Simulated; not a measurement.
# La2O2Rh, BLYP: a self-consistent calculation at fixed positions

Program: an electronic-structure code (development build), plane waves with its own PAW datasets. The cell is a known structure type with other elements put in, at an estimated volume. It was generated, and needn't be a real material.

## Input

Lengths are in Å, energies in eV and positions fractional. Keys for the starting density, mixing and convergence are left out.

```yaml
crystal:
  lattice:
    - [1.979072, 3.42785, 0.0]
    - [-1.979072, 3.42785, 0.0]
    - [0.0, 0.0, 6.928212]
  atoms:
    - { symbol: La, position: [0.3333, 0.3334, 0.29] }
    - { symbol: La, position: [0.6667, 0.6666, 0.71] }
    - { symbol: O, position: [0.3333, 0.3334, 0.62] }
    - { symbol: O, position: [0.6667, 0.6666, 0.38] }
    - { symbol: Rh, position: [0.0, 0.0, 0.0] }
kpoints:
  mp_grid: { grid: [5, 5, 3], shift: [0.0, 0.0, 0.0] }
magnetization:
  spin_polarized: false
scf:
  occupations: { method: gaussian, width: 0.0556 }
  lower_state_search: "off"
hamiltonian:
  pseudopotentials: { kind: paw }
  xc: blyp
basis:
  ecutwfc: 420
```

## Result

- Free energy: -20100.2154 eV per cell, -4020.0431 eV per atom (its zero depends on the PAW datasets)
- Energy extrapolated to zero smearing: -20100.2130 eV per cell
- Valence electrons: 51
- k-points at the start of the run: 24
- Spin: not polarised

Electrons near each atom are the smooth valence density's integral over a sphere (radii in Å: La 1.40, O 0.95, Rh 1.40). The spheres may overlap, only waves up to 11 Å⁻¹ are summed, and the values aren't ionic charges.

| Atom | Electrons |
|---|---|
| La 1 | 8.40 |
| La 2 | 8.40 |
| O 3 | 5.75 |
| O 4 | 5.75 |
| Rh 5 | 16.24 |

Long-wave Fourier components of the smooth valence density, as its integral over the cell times exp(-iG·r), in electrons:

| h k l | d, Å | Re | Im |
|---|---|---|---|
| 0 0 1 | 6.928 | 2.83 | 0.00 |
| 0 0 2 | 3.464 | 3.76 | 0.00 |
| 0 1 0 | 3.428 | 1.96 | 0.00 |
| 1 0 0 | 3.428 | 1.97 | 0.00 |
| 1 1 0 | 3.428 | 1.97 | 0.00 |
| 0 1 1 | 3.072 | 13.9 | 0.00 |
| 0 1 -1 | 3.072 | 17.2 | 0.00 |
| 1 0 1 | 3.072 | 13.9 | 0.00 |
| 1 0 -1 | 3.072 | 17.2 | 0.00 |
| 1 1 1 | 3.072 | 17.2 | 0.00 |
| 1 1 -1 | 3.072 | 13.9 | 0.00 |
| 0 1 2 | 2.437 | 6.39 | 0.00 |
| 0 1 -2 | 2.437 | 15.3 | 0.00 |
| 1 0 2 | 2.437 | 6.38 | 0.00 |

This state isn't known to be the ground state.
